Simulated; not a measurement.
# F4Cl4Sn4, a composed functional: a self-consistent calculation at fixed positions

Program: an electronic-structure code (development build), plane waves with its own PAW datasets. The cell is strained, with displaced atoms. It was generated, and needn't be a real material.

## Input

Lengths are in Å, energies in eV and positions fractional. Keys for the starting density, mixing and convergence are left out.

```yaml
crystal:
  lattice:
    - [6.228126, 0.040657, -0.006996]
    - [0.02897, 4.434769, 0.006191]
    - [-0.011575, 0.014377, 10.648102]
  atoms:
    - { symbol: F, position: [0.395204, 0.263902, 0.528525] }
    - { symbol: F, position: [0.089986, 0.78847, 0.001182] }
    - { symbol: F, position: [0.900343, 0.223558, 0.986448] }
    - { symbol: F, position: [0.618939, 0.759258, 0.475177] }
    - { symbol: Cl, position: [0.38, 0.265713, 0.869502] }
    - { symbol: Cl, position: [0.09761, 0.746922, 0.360161] }
    - { symbol: Cl, position: [0.893396, 0.275027, 0.638396] }
    - { symbol: Cl, position: [0.588197, 0.797363, 0.13792] }
    - { symbol: Sn, position: [0.193785, 0.274079, 0.0788] }
    - { symbol: Sn, position: [0.297858, 0.761726, 0.578605] }
    - { symbol: Sn, position: [0.710228, 0.222152, 0.421149] }
    - { symbol: Sn, position: [0.797234, 0.741431, 0.908833] }
kpoints:
  mp_grid: { grid: [3, 4, 2], shift: [0.5, 0.0, 0.5] }
magnetization:
  spin_polarized: false
scf:
  occupations: { method: fermi_dirac }
  lower_state_search: "off"
hamiltonian:
  pseudopotentials: { kind: paw }
  xc: { exchange: { b88: 0.62, slater: 0.38 }, correlation: pbesol }
basis:
  ecutwfc: 420
```

## Result

- Free energy: -31349.7727 eV per cell, -2612.4811 eV per atom (its zero depends on the PAW datasets)
- Energy extrapolated to zero smearing: -31349.7727 eV per cell
- Valence electrons: 112
- k-points at the start of the run: 12
- Spin: not polarised

Electrons near each atom are the smooth valence density's integral over a sphere (radii in Å: F 0.96, Cl 1.28, Sn 1.40). The spheres may overlap, only waves up to 11 Å⁻¹ are summed, and the values aren't ionic charges.

| Atom | Electrons |
|---|---|
| F 1 | 6.67 |
| F 2 | 6.70 |
| F 3 | 6.70 |
| F 4 | 6.68 |
| Cl 5 | 6.17 |
| Cl 6 | 6.14 |
| Cl 7 | 6.16 |
| Cl 8 | 6.12 |
| Sn 9 | 12.05 |
| Sn 10 | 11.94 |
| Sn 11 | 11.98 |
| Sn 12 | 11.98 |

Long-wave Fourier components of the smooth valence density, as its integral over the cell times exp(-iG·r), in electrons:

| h k l | d, Å | Re | Im |
|---|---|---|---|
| 0 0 1 | 10.648 | -0.03 | 1.26 |
| 1 0 0 | 6.228 | 2.07 | 0.47 |
| 1 0 -1 | 5.381 | 19.7 | -1.85 |
| 1 0 1 | 5.370 | 20.5 | -1.05 |
| 0 0 2 | 5.324 | 44.8 | 1.57 |
| 0 1 0 | 4.434 | 2.86 | -0.03 |
| 0 1 1 | 4.098 | -2.47 | -2.89 |
| 0 1 -1 | 4.090 | 2.27 | 1.23 |
| 1 0 -2 | 4.051 | 24.9 | -2.55 |
| 1 0 2 | 4.042 | -23.1 | 1.36 |
| 1 1 0 | 3.635 | -1.35 | 1.98 |
| 1 -1 0 | 3.590 | 0.47 | 3.38 |
| 0 0 3 | 3.549 | -0.45 | 2.23 |
| 1 1 1 | 3.441 | -19.4 | -0.14 |

This state isn't known to be the ground state.
